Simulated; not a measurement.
# Bi2Mg2Ba, r2SCAN: a self-consistent calculation at fixed positions

Program: an electronic-structure code (development build), plane waves with its own PAW datasets. The cell is strained, with displaced atoms. It was generated, and needn't be a real material.

## Input

Lengths are in Å, energies in eV and positions fractional. Keys for the starting density, mixing and convergence are left out.

```yaml
crystal:
  lattice:
    - [2.412706, 4.214992, -0.075037]
    - [-2.489177, 4.259143, -0.020746]
    - [-0.091826, -0.093533, 8.325551]
  atoms:
    - { symbol: Bi, position: [0.329155, 0.387052, 0.264767] }
    - { symbol: Bi, position: [0.664506, 0.707867, 0.752405] }
    - { symbol: Mg, position: [0.381685, 0.292303, 0.636289] }
    - { symbol: Mg, position: [0.595906, 0.675661, 0.391522] }
    - { symbol: Ba, position: [0.965113, 0.051194, 0.010415] }
kpoints:
  mp_grid: { grid: [4, 4, 2], shift: [0.0, 0.0, 0.5] }
magnetization:
  spin_polarized: false
scf:
  occupations: { method: fermi_dirac, width: 0.1444 }
  lower_state_search: "off"
hamiltonian:
  pseudopotentials: { kind: paw }
  xc: r2scan
basis:
  ecutwfc: 500
```

## Result

- Free energy: -34642.5888 eV per cell, -6928.5178 eV per atom (its zero depends on the PAW datasets)
- Energy extrapolated to zero smearing: -34642.5835 eV per cell
- Valence electrons: 60
- k-points at the start of the run: 16
- Spin: not polarised

Electrons near each atom are the smooth valence density's integral over a sphere (radii in Å: Bi 1.40, Mg 1.40, Ba 1.40). The spheres may overlap, only waves up to 11 Å⁻¹ are summed, and the values aren't ionic charges.

| Atom | Electrons |
|---|---|
| Bi 1 | 13.08 |
| Bi 2 | 13.07 |
| Mg 3 | 8.81 |
| Mg 4 | 8.86 |
| Ba 5 | 7.35 |

Long-wave Fourier components of the smooth valence density, as the integral over the cell of the density times exp(-iG·r), in electrons:

| h k l | d, Å | Re | Im |
|---|---|---|---|
| 0 0 1 | 8.322 | -6.07 | 0.66 |
| 0 1 0 | 4.276 | -11.5 | 1.09 |
| 1 1 0 | 4.236 | -9.03 | 1.44 |
| 1 0 0 | 4.208 | -17.8 | 0.10 |
| 0 0 2 | 4.161 | -15.2 | 1.49 |
| 0 1 1 | 3.816 | 3.08 | 4.02 |
| 1 1 -1 | 3.810 | 1.21 | 7.12 |
| 1 0 -1 | 3.803 | 24.2 | 2.98 |
| 0 1 -1 | 3.791 | 15.4 | -6.55 |
| 1 1 1 | 3.741 | 14.5 | -7.18 |
| 1 0 1 | 3.710 | 3.38 | 1.03 |
| 1 0 -2 | 3.005 | 18.1 | 4.06 |
| 1 1 -2 | 3.003 | -0.93 | -6.00 |
| 0 1 2 | 2.994 | -1.54 | -4.26 |

This state isn't known to be the ground state.
